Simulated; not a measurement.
# Si2ThMn2, r2SCAN: a self-consistent calculation at fixed positions

Program: an electronic-structure code (development build), plane waves with its own PAW datasets. The cell matches entry 1537717 of the Crystallography Open Database, at 1.030 times its volume per atom.

## Input

Lengths are in Å, energies in eV and positions fractional. Keys for the starting density, mixing and convergence are left out.

```yaml
crystal:
  lattice:
    - [-2.01862715, 2.01862715, 5.27377702]
    - [2.01862715, -2.01862715, 5.27377702]
    - [2.01862715, 2.01862715, -5.27377702]
  atoms:
    - { symbol: Si, position: [0.3786, 0.3786, 0.0] }
    - { symbol: Si, position: [0.6214, 0.6214, 0.0] }
    - { symbol: Th, position: [0.0, 0.0, 0.0] }
    - { symbol: Mn, position: [0.75, 0.25, 0.5] }
    - { symbol: Mn, position: [0.25, 0.75, 0.5] }
kpoints:
  mp_grid: { grid: [5, 5, 6], shift: [0.0, 0.0, 0.0] }
magnetization:
  spin_polarized: false
scf:
  occupations: { method: fermi_dirac, width: 0.0727 }
  lower_state_search: "off"
hamiltonian:
  pseudopotentials: { kind: paw }
  xc: r2scan
basis:
  ecutwfc: 500
```

## Result

- Free energy: -22331.9584 eV per cell, -4466.3917 eV per atom (its zero depends on the PAW datasets)
- Energy extrapolated to zero smearing: -22331.8873 eV per cell
- Valence electrons: 50
- k-points at the start of the run: 48
- Spin: not polarised

Electrons near each atom are the smooth valence density's integral over a sphere (radii in Å: Si 1.40, Th 1.40, Mn 1.40). The spheres may overlap, only waves up to 11 Å⁻¹ are summed, and the values aren't ionic charges.

| Atom | Electrons |
|---|---|
| Si 1 | 3.70 |
| Si 2 | 3.70 |
| Th 3 | 8.51 |
| Mn 4 | 14.69 |
| Mn 5 | 14.69 |

Long-wave Fourier components of the smooth valence density, as its integral over the cell times exp(-iG·r), in electrons:

| h k l | d, Å | Re | Im |
|---|---|---|---|
| 1 1 -1 | 5.274 | -18.2 | 0.00 |
| 0 1 0 | 3.771 | 2.99 | 0.00 |
| 0 1 -1 | 3.771 | 2.99 | 0.00 |
| 1 0 0 | 3.771 | 2.99 | 0.00 |
| 1 0 -1 | 3.771 | 2.99 | 0.00 |
| 0 0 1 | 2.855 | -15.0 | 0.00 |
| 1 -1 0 | 2.855 | -15.0 | 0.00 |
| 1 2 -2 | 2.651 | 3.77 | 0.00 |
| 1 2 -1 | 2.651 | 3.77 | 0.00 |
| 2 1 -2 | 2.651 | 3.77 | 0.00 |
| 2 1 -1 | 2.651 | 3.77 | 0.00 |
| 2 2 -2 | 2.637 | 20.3 | 0.00 |
| 0 2 -1 | 2.510 | 20.8 | 0.00 |
| 1 1 0 | 2.510 | 20.8 | 0.00 |

This state isn't known to be the ground state.
